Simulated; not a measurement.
# O6Cr2, PBE: a self-consistent calculation at fixed positions

Program: an electronic-structure code (development build), plane waves with its own PAW datasets. The cell is strained, with displaced atoms. It was generated, and needn't be a real material.

## Input

Lengths are in Å, energies in eV and positions fractional. Keys for the starting density, mixing and convergence are left out.

```yaml
crystal:
  lattice:
    - [2.44922473, 4.35614272, -0.03409209]
    - [2.53979284, -4.40682996, -0.00801138]
    - [0.05049077, 0.01750398, -6.00067768]
  atoms:
    - { symbol: O, position: [0.14312228, 0.45619028, 0.75263147] }
    - { symbol: O, position: [0.46262857, 0.14989407, 0.25550132] }
    - { symbol: Cr, position: [0.90140096, 0.10272569, 0.75463006] }
    - { symbol: Cr, position: [0.10337165, 0.91033861, 0.25743294] }
    - { symbol: O, position: [0.88902819, 0.88298147, 0.00099798] }
    - { symbol: O, position: [0.88937654, 0.88454767, 0.49452682] }
    - { symbol: O, position: [0.66312403, 0.20950892, 0.75203316] }
    - { symbol: O, position: [0.21064939, 0.65864628, 0.24951772] }
kpoints:
  mp_grid: { grid: [4, 4, 3], shift: [0.5, 0.0, 0.0] }
magnetization:
  spin_polarized: false
scf:
  occupations: { method: fermi_dirac }
  lower_state_search: "off"
hamiltonian:
  pseudopotentials: { kind: paw }
  xc: pbe
basis:
  ecutwfc: 420
```

## Result

- Free energy: -10155.7590 eV per cell, -1269.4699 eV per atom (its zero depends on the PAW datasets)
- Energy extrapolated to zero smearing: -10155.7579 eV per cell
- Valence electrons: 64
- k-points at the start of the run: 24
- Spin: not polarised

Electrons near each atom are the smooth valence density's integral over a sphere (radii in Å: O 0.95, Cr 1.40). The spheres may overlap, only waves up to 11 Å⁻¹ are summed, and the values aren't ionic charges.

| Atom | Electrons |
|---|---|
| O 1 | 5.65 |
| O 2 | 5.65 |
| Cr 3 | 16.22 |
| Cr 4 | 16.23 |
| O 5 | 5.63 |
| O 6 | 5.67 |
| O 7 | 5.70 |
| O 8 | 5.59 |

Long-wave Fourier components of the smooth valence density, as its integral over the cell times exp(-iG·r), in electrons:

| h k l | d, Å | Re | Im |
|---|---|---|---|
| 0 0 1 | 6.000 | -0.21 | -0.28 |
| 1 -1 0 | 4.381 | 3.69 | -0.02 |
| 0 1 0 | 4.373 | 22.4 | 0.00 |
| 1 0 0 | 4.297 | 22.3 | 0.54 |
| 0 1 1 | 3.554 | 17.3 | -4.59 |
| 1 -1 1 | 3.549 | -25.0 | 0.18 |
| 1 -1 -1 | 3.528 | 24.8 | 1.63 |
| 1 0 1 | 3.523 | -17.8 | 4.53 |
| 0 1 -1 | 3.514 | -17.9 | 3.93 |
| 1 0 -1 | 3.465 | 17.8 | -3.54 |
| 0 0 2 | 3.000 | -26.9 | 2.21 |
| 1 -2 0 | 2.543 | 6.70 | -14.2 |
| 2 -1 0 | 2.498 | 6.61 | 12.9 |
| 1 1 0 | 2.494 | 16.4 | 16.8 |

This state isn't known to be the ground state.
